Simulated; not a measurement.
# SnSe4Cu2Hg, PBE: a self-consistent calculation at fixed positions

Program: an electronic-structure code (development build), plane waves with its own PAW datasets. The cell is a slab in vacuum. It was generated, and needn't be a real material.

## Input

Lengths are in Å, energies in eV and positions fractional. Keys for the starting density, mixing and convergence are left out.

```yaml
crystal:
  lattice:
    - [5.945313, 0.0, 0.0]
    - [2.965115, 6.46068, 0.0]
    - [0.0, 0.0, 22.1754341]
  atoms:
    - { symbol: Sn, position: [0.653889, 0.758578, 0.50696458] }
    - { symbol: Se, position: [0.559314, 0.421168, 0.53917472] }
    - { symbol: Se, position: [0.802149, 0.885936, 0.61184321] }
    - { symbol: Se, position: [0.894811, 0.627509, 0.42425842] }
    - { symbol: Se, position: [0.202524, 0.093155, 0.47441992] }
    - { symbol: Cu, position: [0.935296, 0.131354, 0.58631266] }
    - { symbol: Cu, position: [0.369158, 0.391985, 0.44514159] }
    - { symbol: Hg, position: [0.015234, 0.950255, 0.38815679] }
kpoints:
  mp_grid: { grid: [4, 3, 1], shift: [0.5, 0.5, 0.0] }
magnetization:
  spin_polarized: false
scf:
  occupations: { method: fermi_dirac }
hamiltonian:
  pseudopotentials: { kind: paw }
  xc: pbe
basis:
  ecutwfc: 420
```

## Result

- Free energy: -54962.1139 eV per cell, -6870.2642 eV per atom (its zero depends on the PAW datasets)
- Energy extrapolated to zero smearing: -54962.0407 eV per cell
- Valence electrons: 136
- k-points at the start of the run: 6
- Spin: not polarised

Electrons near each atom are the smooth valence density's integral over a sphere (radii in Å: Sn 1.40, Se 1.40, Cu 1.40, Hg 1.40). The spheres may overlap, only waves up to 11 Å⁻¹ are summed, and the values aren't ionic charges.

| Atom | Electrons |
|---|---|
| Sn 1 | 12.25 |
| Se 2 | 14.88 |
| Se 3 | 14.87 |
| Se 4 | 15.12 |
| Se 5 | 14.82 |
| Cu 6 | 18.26 |
| Cu 7 | 18.16 |
| Hg 8 | 18.47 |

Long-wave Fourier components of the smooth valence density, as its integral over the cell times exp(-iG·r), in electrons:

| h k l | d, Å | Re | Im |
|---|---|---|---|
| 0 0 1 | 22.175 | -120 | -4.44 |
| 0 0 2 | 11.088 | 79.3 | 8.02 |
| 0 0 3 | 7.392 | -29.9 | -10.4 |
| 0 1 0 | 6.461 | 16.0 | -1.50 |
| 0 1 1 | 6.203 | -4.80 | 10.1 |
| 0 1 -1 | 6.203 | -14.6 | -3.08 |
| 0 1 2 | 5.582 | -13.7 | -19.8 |
| 0 1 -2 | 5.582 | 2.92 | 3.86 |
| 0 0 4 | 5.544 | -10.2 | 11.7 |
| 1 0 0 | 5.403 | 21.1 | 15.5 |
| 1 1 0 | 5.399 | 14.6 | 11.2 |
| 1 0 1 | 5.250 | -30.6 | -16.5 |
| 1 0 -1 | 5.250 | 3.57 | -6.37 |
| 1 1 1 | 5.245 | -8.93 | -3.61 |

This state isn't known to be the ground state.
